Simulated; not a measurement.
# Lu4Si4Mn4, PBE: a self-consistent calculation at fixed positions

Program: an electronic-structure code (development build), plane waves with its own PAW datasets. The cell matches entry 1521203 of the Crystallography Open Database, at 1.020 times its volume per atom.

## Input

Lengths are in Å, energies in eV and positions fractional. Keys for the starting density, mixing and convergence are left out.

```yaml
crystal:
  lattice:
    - [6.866138, 0.0, 0.0]
    - [0.0, 3.988803, 0.0]
    - [0.0, 0.0, 7.892031]
  atoms:
    - { symbol: Lu, position: [0.02488, 0.25, 0.67835] }
    - { symbol: Lu, position: [0.47512, 0.75, 0.17835] }
    - { symbol: Lu, position: [0.52488, 0.25, 0.82165] }
    - { symbol: Lu, position: [0.97512, 0.75, 0.32165] }
    - { symbol: Si, position: [0.2742, 0.25, 0.3765] }
    - { symbol: Si, position: [0.2258, 0.75, 0.8765] }
    - { symbol: Si, position: [0.7742, 0.25, 0.1235] }
    - { symbol: Si, position: [0.7258, 0.75, 0.6235] }
    - { symbol: Mn, position: [0.1378, 0.25, 0.0572] }
    - { symbol: Mn, position: [0.3622, 0.75, 0.5572] }
    - { symbol: Mn, position: [0.6378, 0.25, 0.4428] }
    - { symbol: Mn, position: [0.8622, 0.75, 0.9428] }
kpoints:
  mp_grid: { grid: [3, 5, 3], shift: [0.0, 0.5, 0.0] }
magnetization:
  spin_polarized: false
scf:
  occupations: { method: fermi_dirac }
  lower_state_search: "off"
hamiltonian:
  pseudopotentials: { kind: paw }
  xc: pbe
basis:
  ecutwfc: 420
```

## Result

- Free energy: -77072.9632 eV per cell, -6422.7469 eV per atom (its zero depends on the PAW datasets)
- Energy extrapolated to zero smearing: -77072.6672 eV per cell
- Valence electrons: 176
- k-points at the start of the run: 12
- Spin: not polarised

Electrons near each atom are the smooth valence density's integral over a sphere (radii in Å: Lu 1.40, Si 1.40, Mn 1.40). The spheres may overlap, only waves up to 11 Å⁻¹ are summed, and the values aren't ionic charges.

| Atom | Electrons |
|---|---|
| Lu 1 | 22.92 |
| Lu 2 | 22.92 |
| Lu 3 | 22.92 |
| Lu 4 | 22.92 |
| Si 5 | 3.50 |
| Si 6 | 3.50 |
| Si 7 | 3.50 |
| Si 8 | 3.50 |
| Mn 9 | 14.46 |
| Mn 10 | 14.46 |
| Mn 11 | 14.46 |
| Mn 12 | 14.46 |

Long-wave Fourier components of the smooth valence density, as its integral over the cell times exp(-iG·r), in electrons:

| h k l | d, Å | Re | Im |
|---|---|---|---|
| 1 0 1 | 5.180 | -4.09 | 0.00 |
| 1 0 -1 | 5.180 | -4.09 | 0.00 |
| 0 0 2 | 3.946 | -12.6 | 0.00 |
| 0 1 1 | 3.560 | 46.9 | 0.00 |
| 0 1 -1 | 3.560 | -46.9 | 0.00 |
| 2 0 0 | 3.433 | 57.2 | 0.00 |
| 1 0 2 | 3.421 | -25.5 | 0.00 |
| 1 0 -2 | 3.421 | 25.5 | 0.00 |
| 1 1 1 | 3.160 | -22.4 | 0.00 |
| 1 1 -1 | 3.160 | -22.4 | 0.00 |
| 1 -1 1 | 3.160 | 22.4 | 0.00 |
| 1 -1 -1 | 3.160 | 22.4 | 0.00 |
| 2 0 1 | 3.148 | 5.80 | 0.00 |
| 2 0 -1 | 3.148 | -5.80 | 0.00 |

This state isn't known to be the ground state.
